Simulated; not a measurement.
# Pd4Se4As4, a composed functional: a self-consistent calculation at fixed positions

Program: an electronic-structure code (development build), plane waves with its own PAW datasets. The cell is a crystal's, with a point defect. It was generated, and needn't be a real material.

## Input

Lengths are in Å, energies in eV and positions fractional. Keys for the starting density, mixing and convergence are left out.

```yaml
crystal:
  lattice:
    - [6.186955, -0.021097, -0.060291]
    - [-0.021097, 6.118, 0.15893]
    - [-0.060291, 0.15893, 6.256668]
  atoms:
    - { symbol: Pd, position: [0.975026, 0.980483, 0.993243] }
    - { symbol: Pd, position: [0.510308, 0.974996, 0.517181] }
    - { symbol: Se, position: [0.494139, 0.491745, 0.992492] }
    - { symbol: Pd, position: [0.005143, 0.48442, 0.475332] }
    - { symbol: As, position: [0.614071, 0.613791, 0.644694] }
    - { symbol: As, position: [0.899407, 0.394998, 0.125393] }
    - { symbol: As, position: [0.118504, 0.885735, 0.394036] }
    - { symbol: As, position: [0.367993, 0.106184, 0.898207] }
    - { symbol: Se, position: [0.405039, 0.380786, 0.388288] }
    - { symbol: Pd, position: [0.092308, 0.605285, 0.902376] }
    - { symbol: Se, position: [0.896365, 0.106651, 0.583137] }
    - { symbol: Se, position: [0.589865, 0.900551, 0.119304] }
kpoints:
  mp_grid: { grid: [3, 3, 3], shift: [0.0, 0.0, 0.5] }
magnetization:
  spin_polarized: false
scf:
  occupations: { method: fermi_dirac }
  lower_state_search: "off"
hamiltonian:
  pseudopotentials: { kind: paw }
  xc:
    exchange: { pbe: { weight: 1.0, kappa: 0.977, mu: 0.1366 } }
    correlation: lyp
basis:
  ecutwfc: 420
```

## Result

- Free energy: -68588.1628 eV per cell, -5715.6802 eV per atom (its zero depends on the PAW datasets)
- Energy extrapolated to zero smearing: -68588.0625 eV per cell
- Valence electrons: 196
- k-points at the start of the run: 14
- Spin: not polarised

Electrons near each atom are the smooth valence density's integral over a sphere (radii in Å: Pd 1.40, Se 1.40, As 1.40). The spheres may overlap, only waves up to 11 Å⁻¹ are summed, and the values aren't ionic charges.

| Atom | Electrons |
|---|---|
| Pd 1 | 17.33 |
| Pd 2 | 17.42 |
| Se 3 | 15.13 |
| Pd 4 | 17.41 |
| As 5 | 14.08 |
| As 6 | 14.24 |
| As 7 | 14.05 |
| As 8 | 14.07 |
| Se 9 | 15.01 |
| Pd 10 | 17.44 |
| Se 11 | 15.17 |
| Se 12 | 15.15 |

Long-wave Fourier components of the smooth valence density, as the integral over the cell of the density times exp(-iG·r), in electrons:

| h k l | d, Å | Re | Im |
|---|---|---|---|
| 0 0 1 | 6.250 | 0.19 | -1.26 |
| 1 0 0 | 6.186 | 4.03 | -0.22 |
| 0 1 0 | 6.112 | 1.13 | 2.85 |
| 0 1 1 | 4.486 | -6.71 | 5.46 |
| 1 0 -1 | 4.439 | 2.05 | -0.20 |
| 1 -1 0 | 4.361 | -3.75 | 3.15 |
| 1 0 1 | 4.355 | 0.89 | -3.52 |
| 1 1 0 | 4.335 | -5.24 | 2.35 |
| 0 1 -1 | 4.262 | 1.74 | 3.63 |
| 1 -1 -1 | 3.663 | 7.75 | -12.3 |
| 1 1 1 | 3.601 | 7.06 | 7.27 |
| 1 1 -1 | 3.524 | 3.23 | 4.04 |
| 1 -1 1 | 3.495 | 9.81 | 0.84 |
| 0 0 2 | 3.125 | 61.3 | 4.29 |

This state isn't known to be the ground state.
